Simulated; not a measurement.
# IrMn3N, PBE: a self-consistent calculation at fixed positions

Program: an electronic-structure code (development build), plane waves with its own PAW datasets. The cell matches entry 1009040 of the Crystallography Open Database, at 1.013 times its volume per atom.

## Input

Lengths are in Å, energies in eV and positions fractional. Keys for the starting density, mixing and convergence are left out.

```yaml
crystal:
  lattice:
    - [3.929637, 0.0, 0.0]
    - [0.0, 3.929637, 0.0]
    - [0.0, 0.0, 3.929637]
  atoms:
    - { symbol: Ir, position: [0.0, 0.0, 0.0] }
    - { symbol: Mn, position: [0.0, 0.5, 0.5] }
    - { symbol: Mn, position: [0.5, 0.0, 0.5] }
    - { symbol: Mn, position: [0.5, 0.5, 0.0] }
    - { symbol: "N", position: [0.5, 0.5, 0.5] }
kpoints:
  mp_grid: { grid: [5, 5, 5], shift: [0.0, 0.0, 0.0] }
magnetization:
  spin_polarized: false
scf:
  occupations: { method: fermi_dirac }
  lower_state_search: "off"
hamiltonian:
  pseudopotentials: { kind: paw }
  xc: pbe
basis:
  ecutwfc: 420
```

## Result

- Free energy: -24015.8911 eV per cell, -4803.1782 eV per atom (its zero depends on the PAW datasets)
- Energy extrapolated to zero smearing: -24015.7574 eV per cell
- Valence electrons: 67
- k-points at the start of the run: 10
- Spin: not polarised

Electrons near each atom are the smooth valence density's integral over a sphere (radii in Å: Ir 1.40, Mn 1.40, N 1.02). The spheres may overlap, only waves up to 11 Å⁻¹ are summed, and the values aren't ionic charges.

| Atom | Electrons |
|---|---|
| Ir 1 | 15.83 |
| Mn 2 | 14.93 |
| Mn 3 | 14.93 |
| Mn 4 | 14.93 |
| N 5 | 5.11 |

Long-wave Fourier components of the smooth valence density, as its integral over the cell times exp(-iG·r), in electrons:

| h k l | d, Å | Re | Im |
|---|---|---|---|
| 0 0 1 | 3.930 | -3.49 | 0.00 |
| 0 1 0 | 3.930 | -3.49 | 0.00 |
| 1 0 0 | 3.930 | -3.49 | 0.00 |
| 0 1 1 | 2.779 | 2.33 | 0.00 |
| 0 1 -1 | 2.779 | 2.33 | 0.00 |
| 1 0 1 | 2.779 | 2.33 | 0.00 |
| 1 0 -1 | 2.779 | 2.33 | 0.00 |
| 1 1 0 | 2.779 | 2.33 | 0.00 |
| 1 -1 0 | 2.779 | 2.33 | 0.00 |
| 1 1 1 | 2.269 | 29.7 | 0.00 |
| 1 1 -1 | 2.269 | 29.7 | 0.00 |
| 1 -1 1 | 2.269 | 29.7 | 0.00 |
| 1 -1 -1 | 2.269 | 29.7 | 0.00 |
| 0 0 2 | 1.965 | 29.4 | 0.00 |

This state isn't known to be the ground state.
